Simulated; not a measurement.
# ZnN2Cl2, PBE: a self-consistent calculation at fixed positions

Program: an electronic-structure code (development build), plane waves with its own PAW datasets. The cell is a known structure type with other elements put in, then strained and with its atoms displaced. It was generated, and needn't be a real material.

## Input

Lengths are in Å, energies in eV and positions fractional. Keys for the starting density, mixing and convergence are left out.

```yaml
crystal:
  lattice:
    - [3.915913, 3.830636, 0.169133]
    - [3.980759, -3.894615, -0.101127]
    - [-0.032925, -0.129095, -3.655717]
  atoms:
    - { symbol: Zn, position: [0.969147, 0.014898, 0.017222] }
    - { symbol: "N", position: [0.237878, 0.735712, 0.960747] }
    - { symbol: "N", position: [0.771258, 0.222808, 0.987836] }
    - { symbol: Cl, position: [0.207355, 0.235521, 0.543451] }
    - { symbol: Cl, position: [0.7664, 0.764997, 0.472455] }
kpoints:
  mp_grid: { grid: [4, 3, 5], shift: [0.5, 0.5, 0.5] }
magnetization:
  spin_polarized: false
scf:
  occupations: { method: fermi_dirac }
  lower_state_search: "off"
hamiltonian:
  pseudopotentials: { kind: paw }
  xc: pbe
basis:
  ecutwfc: 420
```

## Result

- Free energy: -6234.4967 eV per cell, -1246.8993 eV per atom (its zero depends on the PAW datasets)
- Energy extrapolated to zero smearing: -6234.2869 eV per cell
- Valence electrons: 36
- k-points at the start of the run: 30
- Spin: not polarised

Electrons near each atom are the smooth valence density's integral over a sphere (radii in Å: Zn 1.40, N 1.02, Cl 1.28). The spheres may overlap, only waves up to 11 Å⁻¹ are summed, and the values aren't ionic charges.

| Atom | Electrons |
|---|---|
| Zn 1 | 12.30 |
| N 2 | 4.12 |
| N 3 | 4.57 |
| Cl 4 | 6.01 |
| Cl 5 | 6.02 |

Long-wave Fourier components of the smooth valence density, as its integral over the cell times exp(-iG·r), in electrons:

| h k l | d, Å | Re | Im |
|---|---|---|---|
| 0 1 0 | 5.565 | 11.7 | -0.98 |
| 1 0 0 | 5.468 | 13.1 | 2.21 |
| 1 1 0 | 3.947 | 8.17 | 1.00 |
| 1 -1 0 | 3.855 | 10.5 | 4.59 |
| 0 0 1 | 3.648 | 7.90 | 0.63 |
| 1 0 -1 | 3.127 | 5.30 | 2.23 |
| 0 1 1 | 3.106 | 8.90 | -1.91 |
| 0 1 -1 | 3.000 | 6.91 | -0.12 |
| 1 0 1 | 2.951 | 9.62 | 0.94 |
| 0 2 0 | 2.782 | -3.82 | -3.00 |
| 1 -1 -1 | 2.748 | -3.83 | 4.15 |
| 2 0 0 | 2.734 | -3.81 | 2.45 |
| 1 1 -1 | 2.704 | 18.6 | 1.92 |
| 1 1 1 | 2.655 | 18.9 | 1.59 |

This state isn't known to be the ground state.
